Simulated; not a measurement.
# Si2Li2Ga, r2SCAN: a self-consistent calculation at fixed positions

Program: an electronic-structure code (development build), plane waves with its own PAW datasets. The cell is a crystal's, with a point defect. It was generated, and needn't be a real material.

## Input

Lengths are in Å, energies in eV and positions fractional. Keys for the starting density, mixing and convergence are left out.

```yaml
crystal:
  lattice:
    - [-3.025144, -0.007119, 2.955785]
    - [3.029972, -0.019933, 2.960613]
    - [-0.012814, 6.098291, -0.027051]
  atoms:
    - { symbol: Si, position: [0.019792, 0.978462, 0.504381] }
    - { symbol: Si, position: [0.45462, 0.467933, 0.984797] }
    - { symbol: Li, position: [0.979867, 0.004763, 0.012148] }
    - { symbol: Li, position: [0.460883, 0.506328, 0.5019] }
    - { symbol: Ga, position: [0.983848, 0.505959, 0.277417] }
kpoints:
  mp_grid: { grid: [4, 4, 3], shift: [0.0, 0.5, 0.5] }
magnetization:
  spin_polarized: false
scf:
  occupations: { method: fermi_dirac }
  lower_state_search: "off"
hamiltonian:
  pseudopotentials: { kind: paw }
  xc: r2scan
basis:
  ecutwfc: 500
```

## Result

- Free energy: -5477.0783 eV per cell, -1095.4157 eV per atom (its zero depends on the PAW datasets)
- Energy extrapolated to zero smearing: -5477.0422 eV per cell
- Valence electrons: 27
- k-points at the start of the run: 24
- Spin: not polarised

Electrons near each atom are the smooth valence density's integral over a sphere (radii in Å: Si 1.40, Li 1.40, Ga 1.40). The spheres may overlap, only waves up to 11 Å⁻¹ are summed, and the values aren't ionic charges.

| Atom | Electrons |
|---|---|
| Si 1 | 2.98 |
| Si 2 | 2.81 |
| Li 3 | 2.57 |
| Li 4 | 2.68 |
| Ga 5 | 12.14 |

Long-wave Fourier components of the smooth valence density, as its integral over the cell times exp(-iG·r), in electrons:

| h k l | d, Å | Re | Im |
|---|---|---|---|
| 0 0 1 | 6.098 | -2.06 | -11.3 |
| 0 1 0 | 4.235 | -10.6 | 0.29 |
| 1 0 0 | 4.228 | 10.7 | -0.04 |
| 0 1 -1 | 3.494 | 2.29 | -10.1 |
| 1 0 -1 | 3.480 | -1.73 | 10.2 |
| 1 0 1 | 3.469 | 0.38 | -9.52 |
| 0 1 1 | 3.463 | 3.07 | 8.65 |
| 0 0 2 | 3.049 | -3.06 | 2.92 |
| 1 -1 0 | 3.027 | -3.53 | -0.64 |
| 1 1 0 | 2.958 | -3.71 | 0.41 |
| 1 -1 1 | 2.716 | 0.38 | 8.52 |
| 1 -1 -1 | 2.707 | 2.64 | -8.07 |
| 1 1 -1 | 2.671 | 1.90 | -8.09 |
| 1 1 1 | 2.652 | 0.86 | 8.39 |

This state isn't known to be the ground state.
